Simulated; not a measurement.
# Au3In3La3, r2SCAN: a self-consistent calculation at fixed positions

Program: an electronic-structure code (development build), plane waves with its own PAW datasets. The cell is strained, with displaced atoms. It was generated, and needn't be a real material.

## Input

Lengths are in Å, energies in eV and positions fractional. Keys for the starting density, mixing and convergence are left out.

```yaml
crystal:
  lattice:
    - [7.574365, -0.053505, 0.028096]
    - [-3.833519, 6.706298, -0.021006]
    - [0.01569, -0.004487, 4.236233]
  atoms:
    - { symbol: Au, position: [0.931053, 0.941986, 0.506525] }
    - { symbol: In, position: [0.245779, 0.026255, 0.959916] }
    - { symbol: In, position: [0.768159, 0.771246, 0.954998] }
    - { symbol: In, position: [0.017516, 0.264535, 0.115956] }
    - { symbol: Au, position: [0.327086, 0.620746, 0.959722] }
    - { symbol: Au, position: [0.665831, 0.356753, 0.959491] }
    - { symbol: La, position: [0.600577, 0.024364, 0.505646] }
    - { symbol: La, position: [0.412213, 0.422073, 0.487756] }
    - { symbol: La, position: [0.935824, 0.575709, 0.502586] }
kpoints:
  mp_grid: { grid: [3, 3, 4], shift: [0.5, 0.0, 0.5] }
magnetization:
  spin_polarized: false
scf:
  occupations: { method: fermi_dirac }
  lower_state_search: "off"
hamiltonian:
  pseudopotentials: { kind: paw }
  xc: r2scan
basis:
  ecutwfc: 500
```

## Result

- Free energy: -75123.9021 eV per cell, -8347.1002 eV per atom (its zero depends on the PAW datasets)
- Energy extrapolated to zero smearing: -75123.8208 eV per cell
- Valence electrons: 129
- k-points at the start of the run: 18
- Spin: not polarised

Electrons near each atom are the smooth valence density's integral over a sphere (radii in Å: Au 1.40, In 1.40, La 1.40). The spheres may overlap, only waves up to 11 Å⁻¹ are summed, and the values aren't ionic charges.

| Atom | Electrons |
|---|---|
| Au 1 | 18.29 |
| In 2 | 11.52 |
| In 3 | 11.96 |
| In 4 | 11.65 |
| Au 5 | 18.00 |
| Au 6 | 18.13 |
| La 7 | 8.24 |
| La 8 | 8.34 |
| La 9 | 8.38 |

Long-wave Fourier components of the smooth valence density, as its integral over the cell times exp(-iG·r), in electrons:

| h k l | d, Å | Re | Im |
|---|---|---|---|
| 0 1 0 | 6.679 | -2.15 | 1.10 |
| 1 -1 0 | 6.628 | 15.5 | -0.01 |
| 1 0 0 | 6.549 | 5.50 | 9.39 |
| 0 0 1 | 4.236 | 20.8 | 6.60 |
| 1 -2 0 | 3.862 | 25.0 | -15.7 |
| 1 1 0 | 3.815 | 18.2 | 6.07 |
| 2 -1 0 | 3.787 | 29.0 | 8.42 |
| 1 -1 1 | 3.582 | -1.05 | -0.30 |
| 0 1 -1 | 3.581 | -9.29 | -4.13 |
| 0 1 1 | 3.574 | -25.1 | -5.29 |
| 1 0 1 | 3.566 | -14.8 | -17.1 |
| 1 -1 -1 | 3.557 | -16.6 | -1.37 |
| 1 0 -1 | 3.548 | -12.0 | -1.17 |
| 0 2 0 | 3.340 | 8.82 | 7.96 |

This state isn't known to be the ground state.
